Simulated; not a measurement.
# CdWO6Sr2, r2SCAN +U: a self-consistent calculation at fixed positions

Program: an electronic-structure code (development build), plane waves with its own PAW datasets. The cell is a known structure type with other elements put in, at an estimated volume. It was generated, and needn't be a real material.

## Input

Lengths are in Å, energies in eV and positions fractional. Keys for the starting density, mixing and convergence are left out.

```yaml
crystal:
  lattice:
    - [0.0, 4.084847, 4.084847]
    - [4.084847, 0.0, 4.084847]
    - [4.084847, 4.084847, 0.0]
  atoms:
    - { symbol: Cd, position: [0.5, 0.5, 0.5] }
    - { symbol: W, position: [0.0, 0.0, 0.0], spin: 1.0 }
    - { symbol: O, position: [0.725, 0.275, 0.275] }
    - { symbol: O, position: [0.275, 0.725, 0.275] }
    - { symbol: O, position: [0.275, 0.725, 0.725] }
    - { symbol: O, position: [0.725, 0.275, 0.725] }
    - { symbol: O, position: [0.275, 0.275, 0.725] }
    - { symbol: O, position: [0.725, 0.725, 0.275] }
    - { symbol: Sr, position: [0.25, 0.25, 0.25] }
    - { symbol: Sr, position: [0.75, 0.75, 0.75] }
kpoints:
  mp_grid: { grid: [4, 4, 4], shift: [0.0, 0.0, 0.0] }
magnetization:
  spin_polarized: true
scf:
  occupations: { method: fermi_dirac }
hamiltonian:
  pseudopotentials: { kind: paw }
  xc: r2scan
  hubbard:
    projectors: all-electron-ortho-atomic
    sites: [{ species: W, l: d, u: 2.75, j: 0.74 }]
    double_counting: amf
basis:
  ecutwfc: 500
```

## Result

- Free energy: -29184.2341 eV per cell, -2918.4234 eV per atom (its zero depends on the PAW datasets)
- Energy extrapolated to zero smearing: -29184.1844 eV per cell
- Valence electrons: 90
- k-points at the start of the run: 36 (the crystal's symmetry wasn't imposed)
- Spin: collinear
- Total spin moment of the cell: about 1.0 μB

Electrons near each atom are the smooth valence density's integral over a sphere (radii in Å: Cd 1.40, W 1.40, O 0.95, Sr 1.40). The spheres may overlap, only waves up to 11 Å⁻¹ are summed, and the values aren't ionic charges. The spin moments are the program's own, from other spheres that don't overlap.

| Atom | Electrons | Spin moment, μB |
|---|---|---|
| Cd 1 | 21.22 | 0.01 |
| W 2 | 11.90 | 0.53 |
| O 3 | 5.74 | 0.03 |
| O 4 | 5.74 | 0.03 |
| O 5 | 5.74 | 0.03 |
| O 6 | 5.74 | 0.03 |
| O 7 | 5.74 | 0.03 |
| O 8 | 5.74 | 0.03 |
| Sr 9 | 7.95 | 0.00 |
| Sr 10 | 7.95 | 0.00 |

Eigenvalues of the Hubbard occupation matrices (spin up; spin down):

- W 2 5d: 0.26 0.26 0.44 0.44 0.98; 0.18 0.29 0.29 0.43 0.43

Long-wave Fourier components of the smooth valence density, as the integral over the cell of the density times exp(-iG·r), in electrons:

| h k l | d, Å | Re | Im |
|---|---|---|---|
| 0 0 1 | 4.717 | -11.4 | 0.00 |
| 0 1 0 | 4.717 | -11.4 | 0.00 |
| 1 0 0 | 4.717 | -11.4 | 0.00 |
| 1 1 1 | 4.717 | -11.4 | 0.00 |
| 0 1 1 | 4.085 | 23.6 | 0.00 |
| 1 0 1 | 4.085 | 23.6 | 0.00 |
| 1 1 0 | 4.085 | 23.6 | 0.00 |
| 0 1 -1 | 2.888 | 20.5 | 0.00 |
| 1 0 -1 | 2.888 | 20.7 | 0.00 |
| 1 1 2 | 2.888 | 20.7 | 0.00 |
| 1 2 1 | 2.888 | 20.5 | 0.00 |
| 1 -1 0 | 2.888 | 20.5 | 0.00 |
| 2 1 1 | 2.888 | 20.7 | 0.00 |
| 0 1 2 | 2.463 | -4.74 | 0.00 |

This state isn't known to be the ground state.
